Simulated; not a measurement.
# Ho2Co4, PBE: a self-consistent calculation at fixed positions

Program: an electronic-structure code (development build), plane waves with its own PAW datasets. The cell is a known structure type with other elements put in, at an estimated volume. It was generated, and needn't be a real material.

## Input

Lengths are in Å, energies in eV and positions fractional. Keys for the starting density, mixing and convergence are left out.

```yaml
crystal:
  lattice:
    - [0.0, 3.622291, 3.622291]
    - [3.622291, 0.0, 3.622291]
    - [3.622291, 3.622291, 0.0]
  atoms:
    - { symbol: Ho, position: [0.0, 0.0, 0.0] }
    - { symbol: Ho, position: [0.25, 0.25, 0.25] }
    - { symbol: Co, position: [0.625, 0.625, 0.625] }
    - { symbol: Co, position: [0.125, 0.625, 0.625] }
    - { symbol: Co, position: [0.625, 0.625, 0.125] }
    - { symbol: Co, position: [0.625, 0.125, 0.625] }
kpoints:
  mp_grid: { grid: [4, 4, 4], shift: [0.0, 0.0, 0.0] }
magnetization:
  spin_polarized: false
scf:
  occupations: { method: fermi_dirac }
  lower_state_search: "off"
hamiltonian:
  pseudopotentials: { kind: paw }
  xc: pbe
basis:
  ecutwfc: 420
```

## Result

- Free energy: -43139.0689 eV per cell, -7189.8448 eV per atom (its zero depends on the PAW datasets)
- Energy extrapolated to zero smearing: -43138.2825 eV per cell
- Valence electrons: 110
- k-points at the start of the run: 8
- Spin: not polarised

Electrons near each atom are the smooth valence density's integral over a sphere (radii in Å: Ho 1.40, Co 1.39). The spheres may overlap, only waves up to 11 Å⁻¹ are summed, and the values aren't ionic charges.

| Atom | Electrons |
|---|---|
| Ho 1 | 19.15 |
| Ho 2 | 19.15 |
| Co 3 | 16.72 |
| Co 4 | 16.72 |
| Co 5 | 16.72 |
| Co 6 | 16.72 |

Long-wave Fourier components of the smooth valence density, as its integral over the cell times exp(-iG·r), in electrons:

| h k l | d, Å | Re | Im |
|---|---|---|---|
| 0 0 1 | 4.183 | -4.08 | 4.08 |
| 0 1 0 | 4.183 | -4.08 | 4.08 |
| 1 0 0 | 4.183 | -4.08 | 4.08 |
| 1 1 1 | 4.183 | -4.08 | -4.08 |
| 0 1 -1 | 2.561 | 24.0 | 0.00 |
| 1 0 -1 | 2.561 | 24.0 | 0.00 |
| 1 1 2 | 2.561 | 24.0 | 0.00 |
| 1 -1 0 | 2.561 | 24.0 | 0.00 |
| 1 2 1 | 2.561 | 24.0 | 0.00 |
| 2 1 1 | 2.561 | 24.0 | 0.00 |
| 0 1 2 | 2.184 | 24.9 | 24.9 |
| 0 2 1 | 2.184 | 24.9 | 24.9 |
| 1 0 2 | 2.184 | 24.9 | 24.9 |
| 1 1 -1 | 2.184 | 24.9 | -24.9 |

This state isn't known to be the ground state.
